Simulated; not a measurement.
# Te4Au2Cl2, PBE: a self-consistent calculation at fixed positions

Program: an electronic-structure code (development build), plane waves with its own PAW datasets. The cell is a slab in vacuum. It was generated, and needn't be a real material.

## Input

Lengths are in Å, energies in eV and positions fractional. Keys for the starting density, mixing and convergence are left out.

```yaml
crystal:
  lattice:
    - [6.338219, 0.0, 0.0]
    - [0.027012, 8.665726, 0.0]
    - [0.0, 0.0, 20.21210185]
  atoms:
    - { symbol: Te, position: [0.856915, 0.956976, 0.50048179] }
    - { symbol: Te, position: [0.279848, 0.445843, 0.45684241] }
    - { symbol: Te, position: [0.26905, 0.061204, 0.45611041] }
    - { symbol: Te, position: [0.870484, 0.564144, 0.50198972] }
    - { symbol: Au, position: [0.988637, 0.762781, 0.59044834] }
    - { symbol: Au, position: [0.300686, 0.266944, 0.56118284] }
    - { symbol: Cl, position: [0.447266, 0.756778, 0.54708845] }
    - { symbol: Cl, position: [0.690725, 0.239828, 0.40955166] }
kpoints:
  mp_grid: { grid: [3, 2, 1], shift: [0.0, 0.5, 0.0] }
magnetization:
  spin_polarized: false
scf:
  occupations: { method: fermi_dirac }
hamiltonian:
  pseudopotentials: { kind: paw }
  xc: pbe
basis:
  ecutwfc: 420
```

## Result

- Free energy: -56374.9763 eV per cell, -7046.8720 eV per atom (its zero depends on the PAW datasets)
- Energy extrapolated to zero smearing: -56374.8917 eV per cell
- Valence electrons: 116
- k-points at the start of the run: 3
- Spin: not polarised

Electrons near each atom are the smooth valence density's integral over a sphere (radii in Å: Te 1.40, Au 1.40, Cl 1.28). The spheres may overlap, only waves up to 11 Å⁻¹ are summed, and the values aren't ionic charges.

| Atom | Electrons |
|---|---|
| Te 1 | 13.91 |
| Te 2 | 13.90 |
| Te 3 | 13.87 |
| Te 4 | 13.93 |
| Au 5 | 17.75 |
| Au 6 | 17.70 |
| Cl 7 | 6.10 |
| Cl 8 | 6.08 |

Long-wave Fourier components of the smooth valence density, as its integral over the cell times exp(-iG·r), in electrons:

| h k l | d, Å | Re | Im |
|---|---|---|---|
| 0 0 1 | 20.212 | -108 | 7.08 |
| 0 0 2 | 10.106 | 84.9 | -11.5 |
| 0 1 0 | 8.666 | 0.65 | -0.71 |
| 0 1 1 | 7.965 | -11.7 | 0.81 |
| 0 1 -1 | 7.965 | 10.7 | 1.26 |
| 0 0 3 | 6.737 | -55.1 | 11.5 |
| 0 1 2 | 6.578 | 18.1 | -1.21 |
| 0 1 -2 | 6.578 | -18.0 | -2.18 |
| 1 0 0 | 6.338 | 17.4 | -17.3 |
| 1 0 1 | 6.048 | -14.3 | 23.7 |
| 1 0 -1 | 6.048 | -17.2 | 8.36 |
| 1 0 2 | 5.370 | 9.83 | -24.3 |
| 1 0 -2 | 5.370 | 13.3 | -0.05 |
| 0 1 3 | 5.319 | -18.0 | 1.16 |

This state isn't known to be the ground state.
